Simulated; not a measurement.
# In8Ni2La2, a composed functional: a self-consistent calculation at fixed positions

Program: an electronic-structure code (development build), plane waves with its own PAW datasets. The cell is strained, with displaced atoms. It was generated, and needn't be a real material.

## Input

Lengths are in Å, energies in eV and positions fractional. Keys for the starting density, mixing and convergence are left out.

```yaml
crystal:
  lattice:
    - [4.437449, 0.066916, -0.0717]
    - [2.092603, -8.509455, -0.083861]
    - [0.115517, -0.04104, -7.388576]
  atoms:
    - { symbol: In, position: [0.504788, 0.992472, 0.014796] }
    - { symbol: In, position: [0.525281, 0.979736, 0.510672] }
    - { symbol: Ni, position: [0.770721, 0.455544, 0.794482] }
    - { symbol: Ni, position: [0.217845, 0.532615, 0.253733] }
    - { symbol: In, position: [0.327249, 0.342425, 0.927823] }
    - { symbol: In, position: [0.712569, 0.595547, 0.490371] }
    - { symbol: In, position: [0.656492, 0.628531, 0.023039] }
    - { symbol: In, position: [0.254036, 0.381725, 0.525862] }
    - { symbol: La, position: [0.052039, 0.756222, 0.739018] }
    - { symbol: La, position: [0.852727, 0.211229, 0.24588] }
    - { symbol: In, position: [0.955256, 0.166149, 0.769172] }
    - { symbol: In, position: [0.10299, 0.829602, 0.251975] }
kpoints:
  mp_grid: { grid: [4, 2, 3], shift: [0.5, 0.5, 0.0] }
magnetization:
  spin_polarized: false
scf:
  occupations: { method: methfessel_paxton, width: 0.1257 }
  lower_state_search: "off"
hamiltonian:
  pseudopotentials: { kind: paw }
  xc: { exchange: r2scan, correlation: pbe }
basis:
  ecutwfc: 500
```

## Result

- Free energy: -69112.5682 eV per cell, -5759.3807 eV per atom (its zero depends on the PAW datasets)
- Energy extrapolated to zero smearing: -69112.5685 eV per cell
- Valence electrons: 162
- k-points at the start of the run: 12
- Spin: not polarised

Electrons near each atom are the smooth valence density's integral over a sphere (radii in Å: In 1.40, Ni 1.38, La 1.40). The spheres may overlap, only waves up to 11 Å⁻¹ are summed, and the values aren't ionic charges.

| Atom | Electrons |
|---|---|
| In 1 | 11.48 |
| In 2 | 11.42 |
| Ni 3 | 17.97 |
| Ni 4 | 17.61 |
| In 5 | 11.60 |
| In 6 | 11.60 |
| In 7 | 11.62 |
| In 8 | 11.63 |
| La 9 | 8.25 |
| La 10 | 8.18 |
| In 11 | 11.53 |
| In 12 | 11.49 |

Long-wave Fourier components of the smooth valence density, as its integral over the cell times exp(-iG·r), in electrons:

| h k l | d, Å | Re | Im |
|---|---|---|---|
| 0 1 0 | 8.540 | -28.9 | -1.42 |
| 0 0 1 | 7.385 | 4.05 | 3.55 |
| 0 1 1 | 5.619 | 18.4 | -6.53 |
| 0 1 -1 | 5.553 | -17.0 | -0.45 |
| 1 0 0 | 4.324 | 0.36 | 1.19 |
| 0 2 0 | 4.270 | 24.8 | 2.48 |
| 1 1 0 | 4.261 | -9.78 | -1.64 |
| 1 0 1 | 3.778 | -29.8 | 5.71 |
| 1 1 1 | 3.746 | 30.1 | -10.9 |
| 0 2 1 | 3.716 | -12.5 | -5.60 |
| 0 0 2 | 3.693 | -7.00 | 9.81 |
| 1 0 -1 | 3.686 | 19.1 | 2.99 |
| 0 2 -1 | 3.678 | 3.87 | 1.41 |
| 1 1 -1 | 3.638 | -21.2 | -1.25 |

This state isn't known to be the ground state.
